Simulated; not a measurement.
# Pd2Si2Dy, r2SCAN: a self-consistent calculation at fixed positions

Program: an electronic-structure code (development build), plane waves with its own PAW datasets. The cell is a known structure type with other elements put in, at an estimated volume. It was generated, and needn't be a real material.

## Input

Lengths are in Å, energies in eV and positions fractional. Keys for the starting density, mixing and convergence are left out.

```yaml
crystal:
  lattice:
    - [0.0, 4.182651, 0.0]
    - [4.182651, 0.0, 0.0]
    - [2.091325, 2.091325, -4.895783]
  atoms:
    - { symbol: Pd, position: [0.75, 0.25, 0.5] }
    - { symbol: Pd, position: [0.25, 0.75, 0.5] }
    - { symbol: Si, position: [0.375, 0.375, 0.25] }
    - { symbol: Si, position: [0.625, 0.625, 0.75] }
    - { symbol: Dy, position: [0.0, 0.0, 0.0] }
kpoints:
  mp_grid: { grid: [5, 5, 4], shift: [0.0, 0.0, 0.5] }
magnetization:
  spin_polarized: false
scf:
  occupations: { method: gaussian, width: 0.2716 }
  lower_state_search: standard
hamiltonian:
  pseudopotentials: { kind: paw }
  xc: r2scan
basis:
  ecutwfc: 500
```

## Result

- Free energy: -25867.7551 eV per cell, -5173.5510 eV per atom (its zero depends on the PAW datasets)
- Energy extrapolated to zero smearing: -25867.5623 eV per cell
- Valence electrons: 64
- k-points at the start of the run: 50 (the crystal's symmetry wasn't imposed)
- Spin: not polarised

Electrons near each atom are the smooth valence density's integral over a sphere (radii in Å: Pd 1.40, Si 1.40, Dy 1.40). The spheres may overlap, only waves up to 11 Å⁻¹ are summed, and the values aren't ionic charges.

| Atom | Electrons |
|---|---|
| Pd 1 | 17.64 |
| Pd 2 | 17.64 |
| Si 3 | 3.71 |
| Si 4 | 3.71 |
| Dy 5 | 17.79 |

Long-wave Fourier components of the smooth valence density, as its integral over the cell times exp(-iG·r), in electrons:

| h k l | d, Å | Re | Im |
|---|---|---|---|
| 0 0 1 | 4.896 | -13.9 | 0.00 |
| 0 1 0 | 3.846 | 12.0 | 0.00 |
| 1 0 0 | 3.846 | 12.0 | 0.00 |
| 0 1 1 | 3.846 | 12.0 | 0.00 |
| 1 0 1 | 3.846 | 12.0 | 0.00 |
| 1 -1 0 | 2.958 | -8.59 | 0.00 |
| 1 1 1 | 2.958 | -8.59 | 0.00 |
| 0 1 -1 | 2.573 | 12.0 | 0.00 |
| 1 0 -1 | 2.573 | 12.0 | 0.00 |
| 0 1 2 | 2.573 | 12.0 | 0.00 |
| 1 0 2 | 2.573 | 12.0 | 0.00 |
| 1 1 0 | 2.531 | 31.0 | 0.00 |
| 1 -1 1 | 2.531 | 31.0 | 0.00 |
| 1 -1 -1 | 2.531 | 31.0 | 0.00 |

This state isn't known to be the ground state.
